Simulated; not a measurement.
# SnRb2I6, RPBE: a self-consistent calculation at fixed positions

Program: an electronic-structure code (development build), plane waves with its own PAW datasets. The cell is a slab in vacuum. It was generated, and needn't be a real material.

## Input

Lengths are in Å, energies in eV and positions fractional. Keys for the starting density, mixing and convergence are left out.

```yaml
crystal:
  lattice:
    - [11.591652, 0.0, 0.0]
    - [0.318918, -8.228645, 0.0]
    - [0.0, 0.0, 19.10920608]
  atoms:
    - { symbol: Sn, position: [0.601926, 0.640443, 0.55259856] }
    - { symbol: Rb, position: [0.854928, 0.141491, 0.55277407] }
    - { symbol: Rb, position: [0.350847, 0.142614, 0.55518822] }
    - { symbol: I, position: [0.619604, 0.865707, 0.4502184] }
    - { symbol: I, position: [0.848611, 0.647918, 0.55435302] }
    - { symbol: I, position: [0.119029, 0.883186, 0.44481178] }
    - { symbol: I, position: [0.35595, 0.639612, 0.55448011] }
    - { symbol: I, position: [0.116123, 0.364926, 0.44714389] }
    - { symbol: I, position: [0.619339, 0.38337, 0.45041678] }
kpoints:
  mp_grid: { grid: [2, 3, 1], shift: [0.0, 0.5, 0.0] }
magnetization:
  spin_polarized: false
scf:
  occupations: { method: fermi_dirac }
  lower_state_search: "off"
hamiltonian:
  pseudopotentials: { kind: paw }
  xc: rpbe
efield:
  axis: 3
  dipole_correction: true
basis:
  ecutwfc: 420
```

## Result

- Free energy: -57719.0838 eV per cell, -6413.2315 eV per atom (its zero depends on the PAW datasets)
- Energy extrapolated to zero smearing: -57718.9765 eV per cell
- Valence electrons: 134
- k-points at the start of the run: 4
- Spin: not polarised

Electrons near each atom are the smooth valence density's integral over a sphere (radii in Å: Sn 1.40, Rb 1.40, I 1.40). The spheres may overlap, only waves up to 11 Å⁻¹ are summed, and the values aren't ionic charges.

| Atom | Electrons |
|---|---|
| Sn 1 | 12.15 |
| Rb 2 | 7.42 |
| Rb 3 | 7.42 |
| I 4 | 15.12 |
| I 5 | 15.08 |
| I 6 | 14.97 |
| I 7 | 15.06 |
| I 8 | 14.98 |
| I 9 | 15.09 |

Long-wave Fourier components of the smooth valence density, as its integral over the cell times exp(-iG·r), in electrons:

| h k l | d, Å | Re | Im |
|---|---|---|---|
| 0 0 1 | 19.109 | -125 | -0.26 |
| 1 0 0 | 11.583 | -10.7 | 8.45 |
| 1 0 1 | 9.905 | 7.07 | -12.4 |
| 1 0 -1 | 9.905 | 13.2 | -3.79 |
| 0 0 2 | 9.555 | 98.8 | 0.78 |
| 0 1 0 | 8.229 | -18.1 | 22.7 |
| 0 1 1 | 7.558 | 9.35 | -27.2 |
| 0 1 -1 | 7.558 | 24.3 | -14.8 |
| 1 0 2 | 7.371 | -3.23 | 14.8 |
| 1 0 -2 | 7.371 | -14.0 | -0.48 |
| 1 1 0 | 6.834 | 0.73 | -16.0 |
| 1 -1 0 | 6.589 | 16.6 | 3.40 |
| 1 1 1 | 6.435 | 2.07 | 14.7 |
| 1 1 -1 | 6.435 | -3.36 | 15.0 |

This state isn't known to be the ground state.
